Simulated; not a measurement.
# F6MnPt, r2SCAN +U: a self-consistent calculation at fixed positions

Program: an electronic-structure code (development build), plane waves with its own PAW datasets. The cell is a crystal's, with a point defect. It was generated, and needn't be a real material.

## Input

Lengths are in Å, energies in eV and positions fractional. Keys for the starting density, mixing and convergence are left out.

```yaml
crystal:
  lattice:
    - [4.926229, 0.030068, -0.016648]
    - [-2.437075, 4.252797, 0.018684]
    - [-0.032874, -2.834069, 4.55376]
  atoms:
    - { symbol: F, position: [0.21005, 0.941041, 0.770356], spin: 0.0 }
    - { symbol: F, position: [0.867398, 0.156699, 0.766754], spin: 0.0 }
    - { symbol: Mn, position: [0.649519, 0.507401, 0.81327], spin: 4.5 }
    - { symbol: F, position: [0.754238, 0.081322, 0.227968], spin: 0.0 }
    - { symbol: F, position: [0.150239, 0.87032, 0.257762], spin: 0.0 }
    - { symbol: F, position: [0.35366, 0.529899, 0.262228], spin: 0.0 }
    - { symbol: Pt, position: [0.998814, 0.064583, 0.008705], spin: 0.0 }
    - { symbol: F, position: [0.485551, 0.079397, 0.53146], spin: 0.0 }
kpoints:
  mp_grid: { grid: [5, 5, 4], shift: [0.5, 0.0, 0.0] }
magnetization:
  spin_polarized: true
scf:
  occupations: { method: cold, width: 0.0112 }
hamiltonian:
  pseudopotentials: { kind: paw }
  xc: r2scan
  hubbard:
    projectors: all-electron-ortho-atomic
    sites: [{ species: Mn, l: d, u_eff: 3.99 }]
    double_counting: amf
total_charge: -1
basis:
  ecutwfc: 500
```

## Result

- Free energy: -21279.5414 eV per cell, -2659.9427 eV per atom (its zero depends on the PAW datasets)
- Energy extrapolated to zero smearing: -21279.5414 eV per cell
- Valence electrons: 76
- k-points at the start of the run: 51
- Spin: collinear
- Total spin moment of the cell: about 0.0 μB

Electrons near each atom are the smooth valence density's integral over a sphere (radii in Å: F 0.96, Mn 1.40, Pt 1.40). The spheres may overlap, only waves up to 11 Å⁻¹ are summed, and the values aren't ionic charges. The spin moments are the program's own, from other spheres that don't overlap.

| Atom | Electrons | Spin moment, μB |
|---|---|---|
| F 1 | 6.97 | 0.00 |
| F 2 | 6.90 | -0.01 |
| Mn 3 | 15.57 | 0.26 |
| F 4 | 7.00 | -0.01 |
| F 5 | 6.72 | 0.01 |
| F 6 | 6.86 | -0.10 |
| Pt 7 | 19.50 | -0.10 |
| F 8 | 6.95 | -0.04 |

Eigenvalues of the Hubbard occupation matrices (spin up; spin down):

- Mn 3 3d: 0.09 0.12 0.76 0.96 1.00; 0.04 0.14 0.40 0.99 0.99

Long-wave Fourier components of the smooth valence density, as its integral over the cell times exp(-iG·r), in electrons:

| h k l | d, Å | Re | Im |
|---|---|---|---|
| 0 0 1 | 4.561 | 14.1 | 5.50 |
| 1 0 0 | 4.089 | 5.89 | 4.12 |
| 0 1 -1 | 4.068 | -0.91 | 2.00 |
| 1 -1 0 | 4.063 | 11.0 | -2.70 |
| 1 0 -1 | 3.640 | 27.1 | 7.96 |
| 0 1 0 | 3.629 | 17.6 | -7.18 |
| 1 -1 1 | 3.593 | 31.9 | 9.20 |
| 1 -1 -1 | 2.674 | 2.74 | 0.58 |
| 1 0 1 | 2.670 | 3.93 | 2.51 |
| 0 1 -2 | 2.663 | 12.1 | 3.26 |
| 1 1 -1 | 2.477 | -2.89 | -8.33 |
| 2 -1 0 | 2.463 | -1.50 | 8.59 |
| 1 -2 1 | 2.451 | -2.29 | 9.84 |
| 1 0 -2 | 2.311 | 6.11 | 0.52 |

This state isn't known to be the ground state.
